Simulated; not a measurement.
# F6Al2Pr, a composed functional: a self-consistent calculation at fixed positions

Program: an electronic-structure code (development build), plane waves with its own PAW datasets. The cell is a known structure type with other elements put in, at an estimated volume. It was generated, and needn't be a real material.

## Input

Lengths are in Å, energies in eV and positions fractional. Keys for the starting density, mixing and convergence are left out.

```yaml
crystal:
  lattice:
    - [3.020264, 5.231248, 0.0]
    - [-3.020264, 5.231248, 0.0]
    - [0.0, 0.0, 3.377405]
  atoms:
    - { symbol: F, position: [0.22, 0.78, 0.5] }
    - { symbol: F, position: [0.78, 0.0, 0.5] }
    - { symbol: F, position: [0.0, 0.22, 0.5] }
    - { symbol: Al, position: [0.3333, 0.3334, 0.5] }
    - { symbol: Al, position: [0.6667, 0.6666, 0.5] }
    - { symbol: F, position: [0.64, 0.36, 0.0] }
    - { symbol: F, position: [0.36, 0.0, 0.0] }
    - { symbol: F, position: [0.0, 0.64, 0.0] }
    - { symbol: Pr, position: [0.0, 0.0, 0.0] }
kpoints:
  mp_grid: { grid: [4, 4, 5], shift: [0.0, 0.0, 0.0] }
magnetization:
  spin_polarized: false
scf:
  occupations: { method: fermi_dirac }
  lower_state_search: standard
hamiltonian:
  pseudopotentials: { kind: paw }
  xc: { exchange: r2scan, correlation: pbe }
basis:
  ecutwfc: 500
```

## Result

- Free energy: -12890.0965 eV per cell, -1432.2329 eV per atom (its zero depends on the PAW datasets)
- Energy extrapolated to zero smearing: -12889.9647 eV per cell
- Valence electrons: 61
- k-points at the start of the run: 21
- Spin: not polarised

Electrons near each atom are the smooth valence density's integral over a sphere (radii in Å: F 0.96, Al 1.40, Pr 1.40). The spheres may overlap, only waves up to 11 Å⁻¹ are summed, and the values aren't ionic charges.

| Atom | Electrons |
|---|---|
| F 1 | 6.87 |
| F 2 | 6.87 |
| F 3 | 6.87 |
| Al 4 | 1.61 |
| Al 5 | 1.61 |
| F 6 | 6.77 |
| F 7 | 6.77 |
| F 8 | 6.77 |
| Pr 9 | 10.98 |

Long-wave Fourier components of the smooth valence density, as its integral over the cell times exp(-iG·r), in electrons:

| h k l | d, Å | Re | Im |
|---|---|---|---|
| 0 1 0 | 5.231 | 14.9 | 0.00 |
| 1 0 0 | 5.231 | 14.9 | 0.00 |
| 1 1 0 | 5.231 | 14.9 | 0.00 |
| 0 0 1 | 3.377 | 5.22 | 0.00 |
| 1 2 0 | 3.020 | -4.51 | -5.19 |
| 1 -1 0 | 3.020 | -4.51 | -5.19 |
| 2 1 0 | 3.020 | -4.51 | 5.19 |
| 0 1 1 | 2.837 | -3.35 | 0.00 |
| 0 1 -1 | 2.837 | -3.35 | 0.00 |
| 1 0 1 | 2.837 | -3.35 | 0.00 |
| 1 0 -1 | 2.837 | -3.35 | 0.00 |
| 1 1 1 | 2.837 | -3.35 | 0.00 |
| 1 1 -1 | 2.837 | -3.35 | 0.00 |
| 0 2 0 | 2.616 | 3.07 | 0.00 |

This state isn't known to be the ground state.
